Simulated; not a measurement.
# V2Te2, r2SCAN: a self-consistent calculation at fixed positions

Program: an electronic-structure code (development build), plane waves with its own PAW datasets. The cell is a known structure type with other elements put in, at an estimated volume. It was generated, and needn't be a real material.

## Input

Lengths are in Å, energies in eV and positions fractional. Keys for the starting density, mixing and convergence are left out.

```yaml
crystal:
  lattice:
    - [1.896301, 3.284488, 0.0]
    - [-1.896301, 3.284488, 0.0]
    - [0.0, 0.0, 6.331949]
  atoms:
    - { symbol: V, position: [0.0, 0.0, 0.0] }
    - { symbol: V, position: [0.0, 0.0, 0.5] }
    - { symbol: Te, position: [0.33333, 0.33334, 0.25] }
    - { symbol: Te, position: [0.66666, 0.66667, 0.75] }
kpoints:
  mp_grid: { grid: [6, 6, 3], shift: [0.0, 0.0, 0.0] }
magnetization:
  spin_polarized: false
scf:
  occupations: { method: fermi_dirac, width: 0.0166 }
  lower_state_search: "off"
hamiltonian:
  pseudopotentials: { kind: paw }
  xc: r2scan
basis:
  ecutwfc: 500
```

## Result

- Free energy: -19823.7899 eV per cell, -4955.9475 eV per atom (its zero depends on the PAW datasets)
- Energy extrapolated to zero smearing: -19823.7868 eV per cell
- Valence electrons: 58
- k-points at the start of the run: 14
- Spin: not polarised

Electrons near each atom are the smooth valence density's integral over a sphere (radii in Å: V 1.40, Te 1.40). The spheres may overlap, only waves up to 11 Å⁻¹ are summed, and the values aren't ionic charges.

| Atom | Electrons |
|---|---|
| V 1 | 12.20 |
| V 2 | 12.20 |
| Te 3 | 14.38 |
| Te 4 | 14.38 |

Long-wave Fourier components of the smooth valence density, as its integral over the cell times exp(-iG·r), in electrons:

| h k l | d, Å | Re | Im |
|---|---|---|---|
| 0 1 0 | 3.284 | 7.66 | 0.00 |
| 1 1 0 | 3.284 | 7.66 | 0.00 |
| 1 0 0 | 3.284 | 7.66 | 0.00 |
| 0 0 2 | 3.166 | -2.37 | 0.00 |
| 1 1 1 | 2.916 | 15.8 | 0.00 |
| 1 1 -1 | 2.916 | -15.8 | 0.00 |
| 0 1 1 | 2.916 | -15.8 | 0.00 |
| 0 1 -1 | 2.916 | 15.8 | 0.00 |
| 1 0 1 | 2.916 | -15.8 | 0.00 |
| 1 0 -1 | 2.916 | 15.8 | 0.00 |
| 1 1 2 | 2.279 | 20.2 | 0.00 |
| 1 1 -2 | 2.279 | 20.2 | 0.00 |
| 0 1 2 | 2.279 | 20.2 | 0.00 |
| 0 1 -2 | 2.279 | 20.2 | 0.00 |

This state isn't known to be the ground state.
